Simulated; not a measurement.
# Bi8O8I8Sb, a composed functional: a self-consistent calculation at fixed positions

Program: an electronic-structure code (development build), plane waves with its own PAW datasets. The cell is a crystal's, with a point defect. It was generated, and needn't be a real material.

## Input

Lengths are in Å, energies in eV and positions fractional. Keys for the starting density, mixing and convergence are left out.

```yaml
crystal:
  lattice:
    - [7.816435, 0.024909, -0.077918]
    - [0.024909, 7.932428, -0.047544]
    - [3.818918, -0.042035, 8.971421]
  atoms:
    - { symbol: Bi, position: [0.068883, 0.142081, 0.127714] }
    - { symbol: Bi, position: [0.07823, 0.619037, 0.135422] }
    - { symbol: Bi, position: [0.549821, 0.105826, 0.141324] }
    - { symbol: Bi, position: [0.554816, 0.614091, 0.132205] }
    - { symbol: Bi, position: [0.42935, 0.363117, 0.877286] }
    - { symbol: Bi, position: [0.438089, 0.878286, 0.86519] }
    - { symbol: Bi, position: [0.946465, 0.366251, 0.860848] }
    - { symbol: Bi, position: [0.943002, 0.868382, 0.86597] }
    - { symbol: O, position: [0.129885, 0.337967, 0.99988] }
    - { symbol: O, position: [0.123541, 0.884907, 0.995625] }
    - { symbol: O, position: [0.606871, 0.373107, 0.992359] }
    - { symbol: O, position: [0.635439, 0.864223, 0.98436] }
    - { symbol: O, position: [0.358621, 0.10465, 0.004598] }
    - { symbol: O, position: [0.374827, 0.619256, 0.987141] }
    - { symbol: O, position: [0.864643, 0.11873, 0.99631] }
    - { symbol: O, position: [0.872943, 0.594091, 0.994332] }
    - { symbol: I, position: [0.296947, 0.120237, 0.648903] }
    - { symbol: I, position: [0.291375, 0.629173, 0.66346] }
    - { symbol: I, position: [0.803156, 0.129379, 0.661878] }
    - { symbol: I, position: [0.785025, 0.61745, 0.667831] }
    - { symbol: I, position: [0.198204, 0.361667, 0.322651] }
    - { symbol: I, position: [0.209805, 0.898837, 0.319231] }
    - { symbol: I, position: [0.697603, 0.365425, 0.330736] }
    - { symbol: I, position: [0.687347, 0.870902, 0.339737] }
    - { symbol: Sb, position: [0.0521, 0.836317, 0.591608] }
kpoints:
  mp_grid: { grid: [3, 3, 2], shift: [0.5, 0.0, 0.0] }
magnetization:
  spin_polarized: false
scf:
  occupations: { method: gaussian, width: 0.1679 }
  lower_state_search: "off"
hamiltonian:
  pseudopotentials: { kind: paw }
  xc: { exchange: r2scan, correlation: pbe }
basis:
  ecutwfc: 500
```

## Result

- Free energy: -170536.7381 eV per cell, -6821.4695 eV per atom (its zero depends on the PAW datasets)
- Energy extrapolated to zero smearing: -170536.6951 eV per cell
- Valence electrons: 319
- k-points at the start of the run: 10
- Spin: not polarised

Electrons near each atom are the smooth valence density's integral over a sphere (radii in Å: Bi 1.40, O 0.95, I 1.40, Sb 1.40). The spheres may overlap, only waves up to 11 Å⁻¹ are summed, and the values aren't ionic charges.

| Atom | Electrons |
|---|---|
| Bi 1 | 12.99 |
| Bi 2 | 12.58 |
| Bi 3 | 12.60 |
| Bi 4 | 12.60 |
| Bi 5 | 12.83 |
| Bi 6 | 12.71 |
| Bi 7 | 12.65 |
| Bi 8 | 12.92 |
| O 9 | 5.86 |
| O 10 | 5.70 |
| O 11 | 5.73 |
| O 12 | 5.72 |
| O 13 | 5.80 |
| O 14 | 5.74 |
| O 15 | 5.69 |
| O 16 | 5.69 |
| I 17 | 15.16 |
| I 18 | 15.19 |
| I 19 | 15.18 |
| I 20 | 15.24 |
| I 21 | 15.18 |
| I 22 | 15.31 |
| I 23 | 15.15 |
| I 24 | 15.14 |
| Sb 25 | 13.55 |

Long-wave Fourier components of the smooth valence density, as its integral over the cell times exp(-iG·r), in electrons:

| h k l | d, Å | Re | Im |
|---|---|---|---|
| 0 0 1 | 9.009 | 44.2 | 6.60 |
| 0 1 0 | 7.932 | 10.7 | 5.42 |
| 1 0 0 | 7.222 | 9.70 | -10.1 |
| 1 0 1 | 7.118 | -11.1 | 9.66 |
| 0 1 -1 | 5.989 | 2.66 | -11.3 |
| 0 1 1 | 5.918 | -17.5 | -7.68 |
| 1 1 0 | 5.368 | 5.30 | -1.22 |
| 1 -1 0 | 5.312 | 3.99 | -10.5 |
| 1 1 1 | 5.300 | -13.3 | 2.89 |
| 1 -1 1 | 5.295 | 6.56 | 12.3 |
| 1 0 -1 | 4.808 | -6.31 | -10.5 |
| 1 0 2 | 4.717 | -6.08 | -12.9 |
| 0 0 2 | 4.504 | -14.2 | -11.1 |
| 1 1 -1 | 4.136 | -1.33 | -13.4 |

This state isn't known to be the ground state.
